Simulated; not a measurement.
# Co4Tb2, a composed functional: a self-consistent calculation at fixed positions

Program: an electronic-structure code (development build), plane waves with its own PAW datasets. The cell is a known structure type with other elements put in, at an estimated volume. It was generated, and needn't be a real material.

## Input

Lengths are in Å, energies in eV and positions fractional. Keys for the starting density, mixing and convergence are left out.

```yaml
crystal:
  lattice:
    - [0.0, 3.613859, 3.613859]
    - [3.613859, 0.0, 3.613859]
    - [3.613859, 3.613859, 0.0]
  atoms:
    - { symbol: Co, position: [0.625, 0.625, 0.625] }
    - { symbol: Co, position: [0.125, 0.625, 0.625] }
    - { symbol: Co, position: [0.625, 0.625, 0.125] }
    - { symbol: Co, position: [0.625, 0.125, 0.625] }
    - { symbol: Tb, position: [0.0, 0.0, 0.0] }
    - { symbol: Tb, position: [0.25, 0.25, 0.25] }
kpoints:
  mp_grid: { grid: [3, 3, 3], shift: [0, 0, 0] }
magnetization:
  spin_polarized: false
scf:
  occupations: { method: cold, width: 0.1834 }
hamiltonian:
  pseudopotentials: { kind: paw }
  xc:
    exchange: pbe
    correlation: pbe
    exx: [{ coeff: 0.351, omega: 1.052 }, { coeff: 0.095 }]
basis:
  ecutwfc: 420
```

## Result

The hybrid ran on the mesh above. Its free energy and density were then corrected to a 4×4×4 mesh, by adding the change that a PBE run showed between the two meshes.

- Free energy: -40369.1692 eV per cell, -6728.1949 eV per atom (its zero depends on the PAW datasets)
- Valence electrons: 106
- Spin: not polarised

Electrons near each atom are the smooth valence density's integral over a sphere (radii in Å: Co 1.39, Tb 1.40). The spheres may overlap, only waves up to 11 Å⁻¹ are summed, and the values aren't ionic charges.

| Atom | Electrons |
|---|---|
| Co 1 | 16.82 |
| Co 2 | 16.86 |
| Co 3 | 16.82 |
| Co 4 | 16.82 |
| Tb 5 | 16.92 |
| Tb 6 | 16.92 |

Long-wave Fourier components of the smooth valence density, as its integral over the cell times exp(-iG·r), in electrons:

| h k l | d, Å | Re | Im |
|---|---|---|---|
| 0 1 0 | 4.173 | -6.29 | 6.29 |
| 1 0 0 | 4.173 | -6.28 | 6.28 |
| 0 0 1 | 4.173 | -6.29 | 6.29 |
| 1 1 1 | 4.173 | -6.29 | -6.29 |
| 0 1 -1 | 2.555 | 20.0 | 0.00 |
| 1 0 -1 | 2.555 | 19.9 | 0.00 |
| 1 2 1 | 2.555 | 20.0 | 0.00 |
| 1 -1 0 | 2.555 | 19.9 | 0.00 |
| 2 1 1 | 2.555 | 19.9 | 0.00 |
| 1 1 2 | 2.555 | 20.0 | 0.00 |
| 1 2 0 | 2.179 | 23.0 | 23.0 |
| 2 1 0 | 2.179 | 23.1 | 23.1 |
| 2 2 1 | 2.179 | 23.1 | -23.1 |
| 0 2 1 | 2.179 | 23.1 | 23.1 |

This state isn't known to be the ground state.
